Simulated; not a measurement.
# Pu10Si6, r2SCAN +U: a self-consistent calculation at fixed positions

Program: an electronic-structure code (development build), plane waves with its own PAW datasets. The cell is a known structure type with other elements put in, at an estimated volume. It was generated, and needn't be a real material.

## Input

Lengths are in Å, energies in eV and positions fractional. Keys for the starting density, mixing and convergence are left out.

```yaml
crystal:
  lattice:
    - [4.139141, 7.169198, 0.0]
    - [-4.139141, 7.169198, 0.0]
    - [0.0, 0.0, 6.214125]
  atoms:
    - { symbol: Pu, position: [0.6667, 0.6666, 0.0] }
    - { symbol: Pu, position: [0.3334, 0.3333, 0.5] }
    - { symbol: Pu, position: [0.3333, 0.3334, 0.0] }
    - { symbol: Pu, position: [0.6666, 0.6667, 0.5] }
    - { symbol: Pu, position: [0.24375, 0.75625, 0.25] }
    - { symbol: Pu, position: [0.24375, 0.0, 0.75] }
    - { symbol: Pu, position: [0.0, 0.24375, 0.25] }
    - { symbol: Pu, position: [0.75625, 0.24375, 0.75] }
    - { symbol: Pu, position: [0.75625, 0.0, 0.25] }
    - { symbol: Pu, position: [0.0, 0.75625, 0.75] }
    - { symbol: Si, position: [0.6065, 0.3935, 0.25] }
    - { symbol: Si, position: [0.6065, 0.0, 0.75] }
    - { symbol: Si, position: [0.0, 0.6065, 0.25] }
    - { symbol: Si, position: [0.3935, 0.6065, 0.75] }
    - { symbol: Si, position: [0.3935, 0.0, 0.25] }
    - { symbol: Si, position: [0.0, 0.3935, 0.75] }
kpoints:
  mp_grid: { grid: [3, 3, 3], shift: [0.0, 0.0, 0.0] }
magnetization:
  spin_polarized: false
scf:
  occupations: { method: fermi_dirac, width: 0.1189 }
hamiltonian:
  pseudopotentials: { kind: paw }
  xc: r2scan
  hubbard:
    projectors: all-electron-ortho-atomic
    sites: [{ species: Pu, l: f, u_eff: 2.25 }]
basis:
  ecutwfc: 500
```

## Result

- Free energy: -154583.5226 eV per cell, -9661.4702 eV per atom (its zero depends on the PAW datasets)
- Energy extrapolated to zero smearing: -154582.8727 eV per cell
- Valence electrons: 184
- k-points at the start of the run: 14 (the crystal's symmetry wasn't imposed)
- Spin: not polarised

Electrons near each atom are the smooth valence density's integral over a sphere (radii in Å: Pu 1.40, Si 1.40). The spheres may overlap, only waves up to 11 Å⁻¹ are summed, and the values aren't ionic charges.

| Atom | Electrons |
|---|---|
| Pu 1 | 13.39 |
| Pu 2 | 13.40 |
| Pu 3 | 13.39 |
| Pu 4 | 13.40 |
| Pu 5 | 13.31 |
| Pu 6 | 13.30 |
| Pu 7 | 13.31 |
| Pu 8 | 13.31 |
| Pu 9 | 13.30 |
| Pu 10 | 13.31 |
| Si 11 | 3.49 |
| Si 12 | 3.50 |
| Si 13 | 3.49 |
| Si 14 | 3.49 |
| Si 15 | 3.50 |
| Si 16 | 3.49 |

Eigenvalues of the Hubbard occupation matrices (for one spin):

- Pu 1 5f: 0.03 0.03 0.04 0.04 0.82 0.83 0.91
- Pu 2 5f: 0.03 0.03 0.05 0.05 0.82 0.84 0.90
- Pu 3 5f: 0.03 0.03 0.04 0.04 0.82 0.83 0.91
- Pu 4 5f: 0.03 0.03 0.05 0.05 0.82 0.84 0.90
- Pu 5 5f: 0.01 0.02 0.03 0.03 0.81 0.89 0.92
- Pu 6 5f: 0.01 0.02 0.02 0.03 0.80 0.88 0.93
- Pu 7 5f: 0.01 0.02 0.03 0.03 0.80 0.89 0.92
- Pu 8 5f: 0.01 0.02 0.03 0.03 0.81 0.89 0.92
- Pu 9 5f: 0.01 0.02 0.02 0.03 0.80 0.88 0.93
- Pu 10 5f: 0.01 0.02 0.03 0.03 0.80 0.89 0.92

Long-wave Fourier components of the smooth valence density, as the integral over the cell of the density times exp(-iG·r), in electrons:

| h k l | d, Å | Re | Im |
|---|---|---|---|
| 0 1 0 | 7.169 | -1.65 | 0.00 |
| 1 0 0 | 7.169 | -1.64 | 0.00 |
| 1 1 0 | 7.169 | -1.63 | 0.00 |
| 0 1 1 | 4.696 | -0.05 | 0.00 |
| 0 1 -1 | 4.696 | -0.05 | 0.00 |
| 1 1 1 | 4.696 | -0.02 | 0.00 |
| 1 -1 0 | 4.139 | 16.7 | 0.00 |
| 1 2 0 | 4.139 | 16.7 | 0.00 |
| 2 1 0 | 4.139 | 16.7 | 0.00 |
| 0 2 0 | 3.585 | -31.6 | 0.00 |
| 2 0 0 | 3.585 | -31.5 | 0.00 |
| 2 2 0 | 3.585 | -31.5 | 0.00 |
| 1 -1 1 | 3.445 | 26.5 | 0.00 |
| 1 -1 -1 | 3.445 | -26.5 | 0.00 |

This state isn't known to be the ground state.
